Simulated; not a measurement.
# Ba4Cd4As6, r2SCAN: a self-consistent calculation at fixed positions

Program: an electronic-structure code (development build), plane waves with its own PAW datasets. The cell matches entry 7024287 of the Crystallography Open Database, at 0.979 times its volume per atom.

## Input

Lengths are in Å, energies in eV and positions fractional. Keys for the starting density, mixing and convergence are left out.

```yaml
crystal:
  lattice:
    - [0.0, 4.514724, 0.0]
    - [8.532474, -2.257362, 0.0]
    - [-0.99262, 2.257362, -10.138005]
  atoms:
    - { symbol: Ba, position: [0.26893, 0.86953, 0.33167] }
    - { symbol: Ba, position: [0.73107, 0.13047, 0.66833] }
    - { symbol: Ba, position: [0.39225, 0.73694, 0.95244] }
    - { symbol: Ba, position: [0.60775, 0.26306, 0.04756] }
    - { symbol: Cd, position: [0.04089, 0.76657, 0.68479] }
    - { symbol: Cd, position: [0.95911, 0.23343, 0.31521] }
    - { symbol: Cd, position: [0.41066, 0.47289, 0.65157] }
    - { symbol: Cd, position: [0.58934, 0.52711, 0.34843] }
    - { symbol: As, position: [0.0722, 0.02698, 0.88258] }
    - { symbol: As, position: [0.9278, 0.97302, 0.11742] }
    - { symbol: As, position: [0.15243, 0.50454, 0.19968] }
    - { symbol: As, position: [0.84757, 0.49546, 0.80032] }
    - { symbol: As, position: [0.38406, 0.22939, 0.46127] }
    - { symbol: As, position: [0.61594, 0.77061, 0.53873] }
kpoints:
  mp_grid: { grid: [4, 2, 2], shift: [0.0, 0.5, 0.5] }
magnetization:
  spin_polarized: false
scf:
  occupations: { method: gaussian, width: 0.044 }
  lower_state_search: "off"
hamiltonian:
  pseudopotentials: { kind: paw }
  xc: r2scan
basis:
  ecutwfc: 500
```

## Result

- Free energy: -86131.3784 eV per cell, -6152.2413 eV per atom (its zero depends on the PAW datasets)
- Energy extrapolated to zero smearing: -86131.3784 eV per cell
- Valence electrons: 210
- k-points at the start of the run: 8
- Spin: not polarised

Electrons near each atom are the smooth valence density's integral over a sphere (radii in Å: Ba 1.40, Cd 1.40, As 1.40). The spheres may overlap, only waves up to 11 Å⁻¹ are summed, and the values aren't ionic charges.

| Atom | Electrons |
|---|---|
| Ba 1 | 7.40 |
| Ba 2 | 7.40 |
| Ba 3 | 7.37 |
| Ba 4 | 7.37 |
| Cd 5 | 18.78 |
| Cd 6 | 18.78 |
| Cd 7 | 18.75 |
| Cd 8 | 18.75 |
| As 9 | 14.12 |
| As 10 | 14.12 |
| As 11 | 14.16 |
| As 12 | 14.16 |
| As 13 | 14.17 |
| As 14 | 14.17 |

Long-wave Fourier components of the smooth valence density, as its integral over the cell times exp(-iG·r), in electrons:

| h k l | d, Å | Re | Im |
|---|---|---|---|
| 0 0 1 | 10.138 | -26.9 | 0.00 |
| 0 1 0 | 8.492 | -19.8 | 0.00 |
| 0 1 -1 | 6.847 | 46.7 | 0.00 |
| 0 1 1 | 6.218 | -4.51 | 0.00 |
| 0 0 2 | 5.069 | -26.1 | 0.00 |
| 0 1 -2 | 4.552 | 7.86 | 0.00 |
| 1 0 0 | 4.288 | 11.6 | 0.00 |
| 1 -1 1 | 4.288 | 11.6 | 0.00 |
| 0 2 0 | 4.246 | 11.0 | 0.00 |
| 1 0 1 | 4.244 | 32.1 | 0.00 |
| 1 -1 0 | 4.244 | 32.1 | 0.00 |
| 0 1 2 | 4.177 | 49.0 | 0.00 |
| 0 2 -1 | 4.060 | 34.4 | 0.00 |
| 0 2 1 | 3.787 | 28.6 | 0.00 |

This state isn't known to be the ground state.
